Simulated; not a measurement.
# Te2U2O2, a composed functional: a self-consistent calculation at fixed positions

Program: an electronic-structure code (development build), plane waves with its own PAW datasets. The cell matches entry 1535734 of the Crystallography Open Database, at 1.037 times its volume per atom.

## Input

Lengths are in Å, energies in eV and positions fractional. Keys for the starting density, mixing and convergence are left out.

```yaml
crystal:
  lattice:
    - [4.061337, 0.0, 0.0]
    - [0.0, 4.061337, 0.0]
    - [0.0, 0.0, 7.593243]
  atoms:
    - { symbol: Te, position: [0.0, 0.5, 0.635] }
    - { symbol: Te, position: [0.5, 0.0, 0.365] }
    - { symbol: U, position: [0.0, 0.5, 0.17] }
    - { symbol: U, position: [0.5, 0.0, 0.83] }
    - { symbol: O, position: [0.0, 0.0, 0.0] }
    - { symbol: O, position: [0.5, 0.5, 0.0] }
kpoints:
  mp_grid: { grid: [5, 5, 3], shift: [0.0, 0.0, 0.0] }
magnetization:
  spin_polarized: false
scf:
  occupations: { method: fermi_dirac }
  lower_state_search: "off"
hamiltonian:
  pseudopotentials: { kind: paw }
  xc:
    exchange: { pbe: { weight: 1.0, kappa: 1.277, mu: 0.2255 } }
    correlation: { pbe: { weight: 1.0, beta: 0.0865 } }
basis:
  ecutwfc: 420
```

## Result

- Free energy: -43320.6246 eV per cell, -7220.1041 eV per atom (its zero depends on the PAW datasets)
- Energy extrapolated to zero smearing: -43320.2867 eV per cell
- Valence electrons: 72
- k-points at the start of the run: 12
- Spin: not polarised

Electrons near each atom are the smooth valence density's integral over a sphere (radii in Å: Te 1.40, U 1.40, O 0.95). The spheres may overlap, only waves up to 11 Å⁻¹ are summed, and the values aren't ionic charges.

| Atom | Electrons |
|---|---|
| Te 1 | 14.17 |
| Te 2 | 14.17 |
| U 3 | 10.83 |
| U 4 | 10.83 |
| O 5 | 5.68 |
| O 6 | 5.68 |

Long-wave Fourier components of the smooth valence density, as the integral over the cell of the density times exp(-iG·r), in electrons:

| h k l | d, Å | Re | Im |
|---|---|---|---|
| 0 0 1 | 7.593 | 3.59 | 0.00 |
| 0 0 2 | 3.797 | -1.04 | 0.00 |
| 0 1 1 | 3.581 | 0.00 | -3.92 |
| 0 1 -1 | 3.581 | 0.00 | 3.92 |
| 1 0 1 | 3.581 | 0.00 | 3.92 |
| 1 0 -1 | 3.581 | 0.00 | -3.92 |
| 1 1 0 | 2.872 | -19.4 | 0.00 |
| 1 -1 0 | 2.872 | -19.4 | 0.00 |
| 0 1 2 | 2.773 | 0.00 | 25.4 |
| 0 1 -2 | 2.773 | 0.00 | -25.4 |
| 1 0 2 | 2.773 | 0.00 | -25.4 |
| 1 0 -2 | 2.773 | 0.00 | 25.4 |
| 1 1 1 | 2.686 | 15.1 | 0.00 |
| 1 1 -1 | 2.686 | 15.1 | 0.00 |

This state isn't known to be the ground state.
